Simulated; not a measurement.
# ErS, PBE: a self-consistent calculation at fixed positions

Program: an electronic-structure code (development build), plane waves with its own PAW datasets. The cell matches entry 1527342 of the Crystallography Open Database, at 1.017 times its volume per atom.

## Input

Lengths are in Å, energies in eV and positions fractional. Keys for the starting density, mixing and convergence are left out.

```yaml
crystal:
  lattice:
    - [0.0, 2.735935, 2.735935]
    - [2.735935, 0.0, 2.735935]
    - [2.735935, 2.735935, 0.0]
  atoms:
    - { symbol: Er, position: [0.0, 0.0, 0.0] }
    - { symbol: S, position: [0.5, 0.5, 0.5] }
kpoints:
  mp_grid: { grid: [6, 6, 6], shift: [0.0, 0.0, 0.0] }
magnetization:
  spin_polarized: false
scf:
  occupations: { method: fermi_dirac }
  lower_state_search: "off"
hamiltonian:
  pseudopotentials: { kind: paw }
  xc: pbe
basis:
  ecutwfc: 420
```

## Result

- Free energy: -12992.5204 eV per cell, -6496.2602 eV per atom (its zero depends on the PAW datasets)
- Energy extrapolated to zero smearing: -12992.2601 eV per cell
- Valence electrons: 28
- k-points at the start of the run: 16
- Spin: not polarised

Electrons near each atom are the smooth valence density's integral over a sphere (radii in Å: Er 1.40, S 1.32). The spheres may overlap, only waves up to 11 Å⁻¹ are summed, and the values aren't ionic charges.

| Atom | Electrons |
|---|---|
| Er 1 | 20.13 |
| S 2 | 5.53 |

Long-wave Fourier components of the smooth valence density, as its integral over the cell times exp(-iG·r), in electrons:

| h k l | d, Å | Re | Im |
|---|---|---|---|
| 0 0 1 | 3.159 | 12.1 | 0.00 |
| 0 1 0 | 3.159 | 12.1 | 0.00 |
| 1 0 0 | 3.159 | 12.1 | 0.00 |
| 1 1 1 | 3.159 | 12.1 | 0.00 |
| 0 1 1 | 2.736 | 15.9 | 0.00 |
| 1 0 1 | 2.736 | 15.9 | 0.00 |
| 1 1 0 | 2.736 | 15.9 | 0.00 |
| 0 1 -1 | 1.935 | 10.5 | 0.00 |
| 1 0 -1 | 1.935 | 10.5 | 0.00 |
| 1 1 2 | 1.935 | 10.5 | 0.00 |
| 1 2 1 | 1.935 | 10.5 | 0.00 |
| 1 -1 0 | 1.935 | 10.5 | 0.00 |
| 2 1 1 | 1.935 | 10.5 | 0.00 |
| 0 1 2 | 1.650 | 7.78 | 0.00 |

This state isn't known to be the ground state.
